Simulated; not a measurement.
# O8Ag2I2, r2SCAN: a self-consistent calculation at fixed positions

Program: an electronic-structure code (development build), plane waves with its own PAW datasets. The cell matches entry 1509390 of the Crystallography Open Database, at 1.006 times its volume per atom.

## Input

Lengths are in Å, energies in eV and positions fractional. Keys for the starting density, mixing and convergence are left out.

```yaml
crystal:
  lattice:
    - [-2.69459962, 2.69459962, 6.0299118]
    - [2.69459962, -2.69459962, 6.0299118]
    - [2.69459962, 2.69459962, -6.0299118]
  atoms:
    - { symbol: O, position: [0.18, 0.25, 0.33] }
    - { symbol: O, position: [0.75, 0.92, 0.07] }
    - { symbol: O, position: [0.42, 0.85, 0.17] }
    - { symbol: O, position: [0.35, 0.68, 0.43] }
    - { symbol: O, position: [0.82, 0.75, 0.67] }
    - { symbol: O, position: [0.25, 0.08, 0.93] }
    - { symbol: O, position: [0.58, 0.15, 0.83] }
    - { symbol: O, position: [0.65, 0.32, 0.57] }
    - { symbol: Ag, position: [0.125, 0.375, 0.75] }
    - { symbol: Ag, position: [0.875, 0.625, 0.25] }
    - { symbol: I, position: [0.375, 0.125, 0.25] }
    - { symbol: I, position: [0.625, 0.875, 0.75] }
kpoints:
  mp_grid: { grid: [4, 4, 5], shift: [0.0, 0.0, 0.0] }
magnetization:
  spin_polarized: false
scf:
  occupations: { method: fermi_dirac }
  lower_state_search: "off"
hamiltonian:
  pseudopotentials: { kind: paw }
  xc: r2scan
basis:
  ecutwfc: 500
```

## Result

- Free energy: -34779.6896 eV per cell, -2898.3075 eV per atom (its zero depends on the PAW datasets)
- Energy extrapolated to zero smearing: -34779.6896 eV per cell
- Valence electrons: 120
- k-points at the start of the run: 42
- Spin: not polarised

Electrons near each atom are the smooth valence density's integral over a sphere (radii in Å: O 0.95, Ag 1.40, I 1.40). The spheres may overlap, only waves up to 11 Å⁻¹ are summed, and the values aren't ionic charges.

| Atom | Electrons |
|---|---|
| O 1 | 6.15 |
| O 2 | 6.15 |
| O 3 | 6.15 |
| O 4 | 6.15 |
| O 5 | 6.15 |
| O 6 | 6.15 |
| O 7 | 6.15 |
| O 8 | 6.15 |
| Ag 9 | 17.68 |
| Ag 10 | 17.68 |
| I 11 | 20.43 |
| I 12 | 20.43 |

Long-wave Fourier components of the smooth valence density, as its integral over the cell times exp(-iG·r), in electrons:

| h k l | d, Å | Re | Im |
|---|---|---|---|
| 0 1 0 | 4.920 | 7.29 | 0.00 |
| 0 1 -1 | 4.920 | 7.29 | 0.00 |
| 1 0 0 | 4.920 | -7.29 | 0.00 |
| 1 0 -1 | 4.920 | 7.29 | 0.00 |
| 1 2 -1 | 3.222 | -3.52 | 0.00 |
| 1 2 -2 | 3.222 | 3.52 | 0.00 |
| 2 1 -1 | 3.222 | -3.52 | 0.00 |
| 2 1 -2 | 3.222 | -3.52 | 0.00 |
| 0 2 -1 | 3.221 | 52.2 | 0.00 |
| 1 1 0 | 3.221 | -52.2 | 0.00 |
| 2 0 -1 | 3.221 | -52.2 | 0.00 |
| 1 1 -2 | 3.221 | 52.2 | 0.00 |
| 2 2 -2 | 3.015 | -33.9 | 0.00 |
| 1 -1 1 | 2.695 | -28.8 | 0.00 |

This state isn't known to be the ground state.
